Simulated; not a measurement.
# Sr4Au2Ga2N2, a composed functional: a self-consistent calculation at fixed positions

Program: an electronic-structure code (development build), plane waves with its own PAW datasets. The cell is a known structure type with other elements put in, at an estimated volume. It was generated, and needn't be a real material.

## Input

Lengths are in Å, energies in eV and positions fractional. Keys for the starting density, mixing and convergence are left out.

```yaml
crystal:
  lattice:
    - [7.036005, 0.0, 0.0]
    - [0.0, 4.086299, 0.0]
    - [-2.923839, 0.0, 8.554458]
  atoms:
    - { symbol: Sr, position: [0.7962, 0.25, 0.0384] }
    - { symbol: Sr, position: [0.2038, 0.75, 0.9616] }
    - { symbol: Sr, position: [0.8108, 0.25, 0.6173] }
    - { symbol: Sr, position: [0.1892, 0.75, 0.3827] }
    - { symbol: Au, position: [0.3403, 0.25, 0.7034] }
    - { symbol: Au, position: [0.6597, 0.75, 0.2966] }
    - { symbol: Ga, position: [0.4609, 0.25, 0.2464] }
    - { symbol: Ga, position: [0.5391, 0.75, 0.7536] }
    - { symbol: "N", position: [0.185, 0.25, 0.174] }
    - { symbol: "N", position: [0.815, 0.75, 0.826] }
kpoints:
  mp_grid: { grid: [3, 5, 2], shift: [0.5, 0.5, 0.0] }
magnetization:
  spin_polarized: false
scf:
  occupations: { method: fermi_dirac }
  lower_state_search: "off"
hamiltonian:
  pseudopotentials: { kind: paw }
  xc: { exchange: r2scan, correlation: pbesol }
basis:
  ecutwfc: 500
```

## Result

- Free energy: -48971.9750 eV per cell, -4897.1975 eV per atom (its zero depends on the PAW datasets)
- Energy extrapolated to zero smearing: -48971.8960 eV per cell
- Valence electrons: 114
- k-points at the start of the run: 12
- Spin: not polarised

Electrons near each atom are the smooth valence density's integral over a sphere (radii in Å: Sr 1.40, Au 1.40, Ga 1.40, N 1.02). The spheres may overlap, only waves up to 11 Å⁻¹ are summed, and the values aren't ionic charges.

| Atom | Electrons |
|---|---|
| Sr 1 | 8.02 |
| Sr 2 | 8.02 |
| Sr 3 | 8.00 |
| Sr 4 | 8.00 |
| Au 5 | 17.96 |
| Au 6 | 17.96 |
| Ga 7 | 12.63 |
| Ga 8 | 12.63 |
| N 9 | 4.82 |
| N 10 | 4.82 |

Long-wave Fourier components of the smooth valence density, as its integral over the cell times exp(-iG·r), in electrons:

| h k l | d, Å | Re | Im |
|---|---|---|---|
| 0 0 1 | 8.555 | -1.22 | 0.00 |
| 1 0 0 | 6.658 | -27.0 | 0.00 |
| 1 0 -1 | 6.341 | -1.13 | 0.00 |
| 1 0 1 | 4.584 | 13.0 | 0.00 |
| 1 0 -2 | 4.283 | 38.8 | 0.00 |
| 0 0 2 | 4.277 | -38.4 | 0.00 |
| 0 1 1 | 3.687 | 3.78 | 0.00 |
| 0 1 -1 | 3.687 | -3.78 | 0.00 |
| 2 0 -1 | 3.510 | 20.9 | 0.00 |
| 1 1 0 | 3.483 | -13.7 | 0.00 |
| 1 -1 0 | 3.483 | 13.7 | 0.00 |
| 1 1 -1 | 3.435 | 1.07 | 0.00 |
| 1 -1 -1 | 3.435 | -1.07 | 0.00 |
| 2 0 0 | 3.329 | -15.3 | 0.00 |

This state isn't known to be the ground state.
